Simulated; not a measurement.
# GaSb2, PBE: a self-consistent calculation at fixed positions

Program: an electronic-structure code (development build), plane waves with its own PAW datasets. The cell is a known structure type with other elements put in, at an estimated volume. It was generated, and needn't be a real material.

## Input

Lengths are in Å, energies in eV and positions fractional. Keys for the starting density, mixing and convergence are left out.

```yaml
crystal:
  lattice:
    - [0.0, 3.229241, 3.229241]
    - [3.229241, 0.0, 3.229241]
    - [3.229241, 3.229241, 0.0]
  atoms:
    - { symbol: Ga, position: [0.0, 0.0, 0.0] }
    - { symbol: Sb, position: [0.25, 0.25, 0.25] }
    - { symbol: Sb, position: [0.75, 0.75, 0.75] }
kpoints:
  mp_grid: { grid: [5, 5, 5], shift: [0.0, 0.0, 0.0] }
magnetization:
  spin_polarized: false
scf:
  occupations: { method: cold, width: 0.209 }
  lower_state_search: "off"
hamiltonian:
  pseudopotentials: { kind: paw }
  xc: pbe
basis:
  ecutwfc: 420
```

## Result

- Free energy: -16750.6768 eV per cell, -5583.5589 eV per atom (its zero depends on the PAW datasets)
- Energy extrapolated to zero smearing: -16750.6763 eV per cell
- Valence electrons: 43
- k-points at the start of the run: 10
- Spin: not polarised

Electrons near each atom are the smooth valence density's integral over a sphere (radii in Å: Ga 1.40, Sb 1.40). The spheres may overlap, only waves up to 11 Å⁻¹ are summed, and the values aren't ionic charges.

| Atom | Electrons |
|---|---|
| Ga 1 | 12.18 |
| Sb 2 | 13.15 |
| Sb 3 | 13.15 |

Long-wave Fourier components of the smooth valence density, as its integral over the cell times exp(-iG·r), in electrons:

| h k l | d, Å | Re | Im |
|---|---|---|---|
| 1 1 1 | 3.729 | 10.1 | 0.00 |
| 0 0 1 | 3.729 | 10.1 | 0.00 |
| 0 1 0 | 3.729 | 10.1 | 0.00 |
| 1 0 0 | 3.729 | 10.1 | 0.00 |
| 0 1 1 | 3.229 | -9.34 | 0.00 |
| 1 0 1 | 3.229 | -9.34 | 0.00 |
| 1 1 0 | 3.229 | -9.34 | 0.00 |
| 0 1 -1 | 2.283 | 21.2 | 0.00 |
| 1 0 -1 | 2.283 | 21.2 | 0.00 |
| 1 1 2 | 2.283 | 21.2 | 0.00 |
| 1 2 1 | 2.283 | 21.2 | 0.00 |
| 1 -1 0 | 2.283 | 21.2 | 0.00 |
| 2 1 1 | 2.283 | 21.2 | 0.00 |
| 0 1 2 | 1.947 | 6.71 | 0.00 |

This state isn't known to be the ground state.
